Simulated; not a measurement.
# HGeSrGa, PBE0 with spin-orbit coupling: a self-consistent calculation at fixed positions

Program: an electronic-structure code (development build), plane waves with its own PAW datasets. The cell is strained, with displaced atoms. It was generated, and needn't be a real material.

## Input

Lengths are in Å, energies in eV and positions fractional. Keys for the starting density, mixing and convergence are left out.

```yaml
crystal:
  lattice:
    - [2.128922, 3.686663, 0.001144]
    - [-2.126253, 3.685122, 0.001178]
    - [-4.0e-05, 0.001584, 5.030685]
  atoms:
    - { symbol: H, position: [0.638722, 0.64888, 0.911494] }
    - { symbol: Ge, position: [0.352868, 0.323632, 0.424398] }
    - { symbol: Sr, position: [0.96791, 0.985915, 0.007524] }
    - { symbol: Ga, position: [0.665082, 0.636898, 0.557672] }
kpoints:
  mp_grid: { grid: [3, 3, 2], shift: [0, 0, 0] }
magnetization:
  noncollinear: true
  spin_orbit: true
scf:
  occupations: { method: gaussian, width: 0.0132 }
hamiltonian:
  pseudopotentials: { kind: paw_fr }
  xc: pbe0
basis:
  ecutwfc: 420
```

## Result

The hybrid ran on the mesh above. Its free energy and density were then corrected to a 5×5×4 mesh, by adding the change that a PBE run showed between the two meshes.

- Free energy: -11641.6212 eV per cell, -2910.4053 eV per atom (its zero depends on the PAW datasets)
- Valence electrons: 38
- k-points at the start of the run: 10
- Spin: spinor wavefunctions, with every site's spin moment under 0.01 μB

Electrons near each atom are the smooth valence density's integral over a sphere (radii in Å: H 0.66, Ge 1.40, Sr 1.40, Ga 1.40). The spheres may overlap, only waves up to 11 Å⁻¹ are summed, and the values aren't ionic charges.

| Atom | Electrons |
|---|---|
| H 1 | 0.67 |
| Ge 2 | 13.08 |
| Sr 3 | 8.04 |
| Ga 4 | 12.17 |

Long-wave Fourier components of the smooth valence density, as its integral over the cell times exp(-iG·r), in electrons:

| h k l | d, Å | Re | Im |
|---|---|---|---|
| 0 0 1 | 5.031 | -13.3 | -1.45 |
| 1 0 0 | 3.686 | -6.62 | 1.73 |
| 1 1 0 | 3.686 | -2.85 | 1.08 |
| 0 1 0 | 3.684 | -6.23 | -0.96 |
| 1 1 1 | 2.974 | 18.2 | 1.69 |
| 1 0 1 | 2.974 | 6.96 | 1.54 |
| 1 0 -1 | 2.973 | 20.1 | 0.34 |
| 0 1 1 | 2.973 | 6.80 | 1.61 |
| 1 1 -1 | 2.972 | 3.29 | 0.37 |
| 0 1 -1 | 2.972 | 20.2 | 2.70 |
| 0 0 2 | 2.515 | 15.0 | 1.79 |
| 2 1 0 | 2.129 | 17.4 | 1.58 |
| 1 -1 0 | 2.128 | 17.8 | -2.34 |
| 1 2 0 | 2.127 | 17.3 | 3.89 |

This state isn't known to be the ground state.
